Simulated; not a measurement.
# Rb4, r2SCAN: a self-consistent calculation at fixed positions

Program: an electronic-structure code (development build), plane waves with its own PAW datasets. The cell is strained, with displaced atoms. It was generated, and needn't be a real material.

## Input

Lengths are in Å, energies in eV and positions fractional. Keys for the starting density, mixing and convergence are left out.

```yaml
crystal:
  lattice:
    - [-2.790537, 2.79199, 8.377409]
    - [5.576989, -0.005671, 5.585468]
    - [-0.003314, 5.587735, -0.002357]
  atoms:
    - { symbol: Rb, position: [0.007553, 0.993705, 0.025989] }
    - { symbol: Rb, position: [0.994106, 0.499625, 0.52444] }
    - { symbol: Rb, position: [0.483017, 0.268907, 0.767206] }
    - { symbol: Rb, position: [0.515008, 0.731452, 0.228053] }
kpoints:
  mp_grid: { grid: [3, 3, 4], shift: [0.0, 0.5, 0.5] }
magnetization:
  spin_polarized: false
scf:
  occupations: { method: gaussian, width: 0.0123 }
  lower_state_search: "off"
hamiltonian:
  pseudopotentials: { kind: paw }
  xc: r2scan
basis:
  ecutwfc: 500
```

## Result

- Free energy: -13111.9376 eV per cell, -3277.9844 eV per atom (its zero depends on the PAW datasets)
- Energy extrapolated to zero smearing: -13111.9376 eV per cell
- Valence electrons: 36
- k-points at the start of the run: 18
- Spin: not polarised

Electrons near each atom are the smooth valence density's integral over a sphere (radii in Å: Rb 1.40). The spheres may overlap, only waves up to 11 Å⁻¹ are summed, and the values aren't ionic charges.

| Atom | Electrons |
|---|---|
| Rb 1 | 7.44 |
| Rb 2 | 7.44 |
| Rb 3 | 7.44 |
| Rb 4 | 7.44 |

Long-wave Fourier components of the smooth valence density, as its integral over the cell times exp(-iG·r), in electrons:

| h k l | d, Å | Re | Im |
|---|---|---|---|
| 1 0 0 | 7.894 | 0.06 | -0.18 |
| 1 1 0 | 7.064 | 0.27 | -0.35 |
| 0 1 0 | 7.056 | -1.75 | 0.28 |
| 1 0 1 | 5.268 | -0.38 | -0.62 |
| 0 0 1 | 5.267 | 1.60 | -0.04 |
| 0 1 -1 | 4.564 | -0.19 | 2.33 |
| 1 1 1 | 4.558 | -0.01 | -1.94 |
| 2 1 0 | 4.382 | 0.99 | -0.76 |
| 1 -1 0 | 4.375 | 2.50 | -0.69 |
| 1 1 -1 | 3.952 | 21.6 | 1.78 |
| 1 -1 1 | 3.950 | 21.6 | -1.76 |
| 2 1 1 | 3.949 | 21.7 | -1.32 |
| 2 0 0 | 3.947 | 21.6 | 0.02 |
| 1 2 0 | 3.946 | 21.7 | 0.44 |

This state isn't known to be the ground state.
